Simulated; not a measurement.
# Mg2Sb2SrP, revPBE: a self-consistent calculation at fixed positions

Program: an electronic-structure code (development build), plane waves with its own PAW datasets. The cell is a crystal's, with a point defect. It was generated, and needn't be a real material.

## Input

Lengths are in Å, energies in eV and positions fractional. Keys for the starting density, mixing and convergence are left out.

```yaml
crystal:
  lattice:
    - [4.924192, -0.033516, 0.150143]
    - [-2.491122, 4.208895, -0.090673]
    - [0.250132, -0.030011, 8.517547]
  atoms:
    - { symbol: Mg, position: [0.35039, 0.716843, 0.632749] }
    - { symbol: Mg, position: [0.699595, 0.341999, 0.374293] }
    - { symbol: Sb, position: [0.358012, 0.674045, 0.265846] }
    - { symbol: Sb, position: [0.597796, 0.308489, 0.730895] }
    - { symbol: Sr, position: [0.954831, 0.955017, 0.989886] }
    - { symbol: P, position: [0.989115, 0.934418, 0.547854] }
kpoints:
  mp_grid: { grid: [4, 4, 2], shift: [0.5, 0.0, 0.5] }
magnetization:
  spin_polarized: false
scf:
  occupations: { method: fermi_dirac, width: 0.0139 }
  lower_state_search: "off"
hamiltonian:
  pseudopotentials: { kind: paw }
  xc: revpbe
basis:
  ecutwfc: 420
```

## Result

- Free energy: -21141.5994 eV per cell, -3523.5999 eV per atom (its zero depends on the PAW datasets)
- Energy extrapolated to zero smearing: -21141.5982 eV per cell
- Valence electrons: 65
- k-points at the start of the run: 16
- Spin: not polarised

Electrons near each atom are the smooth valence density's integral over a sphere (radii in Å: Mg 1.40, Sb 1.40, Sr 1.40, P 1.39). The spheres may overlap, only waves up to 11 Å⁻¹ are summed, and the values aren't ionic charges.

| Atom | Electrons |
|---|---|
| Mg 1 | 8.96 |
| Mg 2 | 8.80 |
| Sb 3 | 13.13 |
| Sb 4 | 13.14 |
| Sr 5 | 7.95 |
| P 6 | 4.18 |

Long-wave Fourier components of the smooth valence density, as its integral over the cell times exp(-iG·r), in electrons:

| h k l | d, Å | Re | Im |
|---|---|---|---|
| 0 0 1 | 8.506 | -11.5 | 2.07 |
| 1 -1 0 | 4.267 | -8.49 | -1.87 |
| 0 0 2 | 4.253 | -14.2 | -1.35 |
| 1 0 0 | 4.217 | -14.5 | 0.80 |
| 0 1 0 | 4.192 | -6.43 | 3.70 |
| 1 -1 1 | 3.901 | 23.0 | 4.05 |
| 1 0 1 | 3.852 | 4.90 | -1.93 |
| 0 1 -1 | 3.770 | -0.30 | -3.71 |
| 0 1 1 | 3.750 | 16.4 | 4.28 |
| 1 -1 -1 | 3.732 | -0.31 | -0.89 |
| 1 0 -1 | 3.708 | 13.7 | 2.99 |
| 1 -1 2 | 3.099 | 19.2 | -0.89 |
| 1 0 2 | 3.069 | 9.28 | 5.92 |
| 0 1 -2 | 2.995 | 3.39 | 4.44 |

This state isn't known to be the ground state.
